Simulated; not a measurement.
# Sr4Pt4Al2, PBE: a self-consistent calculation at fixed positions

Program: an electronic-structure code (development build), plane waves with its own PAW datasets. The cell is a known structure type with other elements put in, then strained and with its atoms displaced. It was generated, and needn't be a real material.

## Input

Lengths are in Å, energies in eV and positions fractional. Keys for the starting density, mixing and convergence are left out.

```yaml
crystal:
  lattice:
    - [-5.256799, 0.07512, 3.014546]
    - [5.373383, -0.11104, 3.215443]
    - [-0.080977, 8.306346, 3.068688]
  atoms:
    - { symbol: Sr, position: [0.323102, 0.673083, 0.084789] }
    - { symbol: Sr, position: [0.76036, 0.408118, 0.886257] }
    - { symbol: Sr, position: [0.426016, 0.573821, 0.573588] }
    - { symbol: Sr, position: [0.141217, 0.991075, 0.391687] }
    - { symbol: Pt, position: [0.752659, 0.043493, 0.258351] }
    - { symbol: Pt, position: [0.293217, 0.947249, 0.746251] }
    - { symbol: Pt, position: [0.853117, 0.986728, 0.738387] }
    - { symbol: Pt, position: [0.668806, 0.527588, 0.2791] }
    - { symbol: Al, position: [0.971977, 0.961552, 0.997608] }
    - { symbol: Al, position: [0.767458, 0.246207, 0.508635] }
kpoints:
  mp_grid: { grid: [4, 4, 2], shift: [0.5, 0.0, 0.0] }
magnetization:
  spin_polarized: false
scf:
  occupations: { method: fermi_dirac, width: 0.0789 }
  lower_state_search: "off"
hamiltonian:
  pseudopotentials: { kind: paw }
  xc: pbe
basis:
  ecutwfc: 420
```

## Result

- Free energy: -65351.1288 eV per cell, -6535.1129 eV per atom (its zero depends on the PAW datasets)
- Energy extrapolated to zero smearing: -65351.0729 eV per cell
- Valence electrons: 118
- k-points at the start of the run: 16
- Spin: not polarised

Electrons near each atom are the smooth valence density's integral over a sphere (radii in Å: Sr 1.40, Pt 1.40, Al 1.40). The spheres may overlap, only waves up to 11 Å⁻¹ are summed, and the values aren't ionic charges.

| Atom | Electrons |
|---|---|
| Sr 1 | 8.01 |
| Sr 2 | 8.00 |
| Sr 3 | 8.07 |
| Sr 4 | 8.06 |
| Pt 5 | 16.87 |
| Pt 6 | 16.86 |
| Pt 7 | 16.90 |
| Pt 8 | 16.85 |
| Al 9 | 2.02 |
| Al 10 | 1.94 |

Long-wave Fourier components of the smooth valence density, as its integral over the cell times exp(-iG·r), in electrons:

| h k l | d, Å | Re | Im |
|---|---|---|---|
| 0 0 1 | 8.320 | -6.12 | 0.10 |
| 1 -1 0 | 5.310 | 7.37 | 1.89 |
| 0 1 0 | 5.230 | 22.2 | 9.60 |
| 0 1 1 | 5.148 | -8.16 | 20.8 |
| 1 0 1 | 5.050 | 22.4 | 10.2 |
| 1 0 0 | 5.026 | -4.82 | 19.5 |
| 1 -1 1 | 4.547 | -7.69 | -4.81 |
| 1 -1 -1 | 4.409 | -16.5 | 5.81 |
| 0 0 2 | 4.160 | -42.4 | 5.55 |
| 0 1 -1 | 3.944 | -1.58 | -17.5 |
| 1 0 2 | 3.842 | -13.6 | -17.3 |
| 0 1 2 | 3.841 | -19.5 | 0.81 |
| 1 0 -1 | 3.811 | -16.8 | -5.65 |
| 1 -1 2 | 3.330 | 13.6 | 3.00 |

This state isn't known to be the ground state.
